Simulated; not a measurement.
# MgIrO6Ba2, r2SCAN: a self-consistent calculation at fixed positions

Program: an electronic-structure code (development build), plane waves with its own PAW datasets. The cell is a known structure type with other elements put in, then strained and with its atoms displaced. It was generated, and needn't be a real material.

## Input

Lengths are in Å, energies in eV and positions fractional. Keys for the starting density, mixing and convergence are left out.

```yaml
crystal:
  lattice:
    - [-0.000105, 4.067256, 4.062784]
    - [4.074125, -0.001248, 4.063927]
    - [4.076217, 4.070491, -0.00334]
  atoms:
    - { symbol: Mg, position: [0.494681, 0.517307, 0.524982] }
    - { symbol: Ir, position: [0.005332, 0.002945, 0.004744] }
    - { symbol: O, position: [0.752778, 0.216951, 0.229746] }
    - { symbol: O, position: [0.268342, 0.746032, 0.204764] }
    - { symbol: O, position: [0.253913, 0.78833, 0.730307] }
    - { symbol: O, position: [0.767057, 0.209801, 0.801989] }
    - { symbol: O, position: [0.249176, 0.228262, 0.773811] }
    - { symbol: O, position: [0.790044, 0.748406, 0.240544] }
    - { symbol: Ba, position: [0.242162, 0.265261, 0.228513] }
    - { symbol: Ba, position: [0.731839, 0.804193, 0.756536] }
kpoints:
  mp_grid: { grid: [4, 4, 4], shift: [0.5, 0.5, 0.0] }
magnetization:
  spin_polarized: false
scf:
  occupations: { method: fermi_dirac }
  lower_state_search: "off"
hamiltonian:
  pseudopotentials: { kind: paw }
  xc: r2scan
basis:
  ecutwfc: 500
```

## Result

- Free energy: -29221.2183 eV per cell, -2922.1218 eV per atom (its zero depends on the PAW datasets)
- Energy extrapolated to zero smearing: -29221.0893 eV per cell
- Valence electrons: 83
- k-points at the start of the run: 32
- Spin: not polarised

Electrons near each atom are the smooth valence density's integral over a sphere (radii in Å: Mg 1.40, Ir 1.40, O 0.95, Ba 1.40). The spheres may overlap, only waves up to 11 Å⁻¹ are summed, and the values aren't ionic charges.

| Atom | Electrons |
|---|---|
| Mg 1 | 9.28 |
| Ir 2 | 17.42 |
| O 3 | 5.79 |
| O 4 | 5.74 |
| O 5 | 5.75 |
| O 6 | 5.83 |
| O 7 | 5.76 |
| O 8 | 5.75 |
| Ba 9 | 7.40 |
| Ba 10 | 7.43 |

Long-wave Fourier components of the smooth valence density, as its integral over the cell times exp(-iG·r), in electrons:

| h k l | d, Å | Re | Im |
|---|---|---|---|
| 0 0 1 | 4.703 | 10.4 | 0.88 |
| 0 1 0 | 4.700 | 10.6 | 0.64 |
| 1 0 0 | 4.698 | 5.68 | -1.01 |
| 1 1 1 | 4.698 | 8.24 | 1.22 |
| 0 1 1 | 4.075 | 19.9 | -0.52 |
| 1 0 1 | 4.069 | 20.2 | -2.45 |
| 1 1 0 | 4.065 | 19.7 | 0.62 |
| 1 1 2 | 2.880 | 14.2 | -6.92 |
| 1 -1 0 | 2.879 | 13.7 | 3.22 |
| 1 0 -1 | 2.879 | 13.4 | 2.75 |
| 0 1 -1 | 2.878 | 14.2 | -4.78 |
| 1 2 1 | 2.877 | 13.5 | -4.22 |
| 2 1 1 | 2.874 | 13.7 | 0.86 |
| 0 1 2 | 2.458 | 3.73 | 2.13 |

This state isn't known to be the ground state.
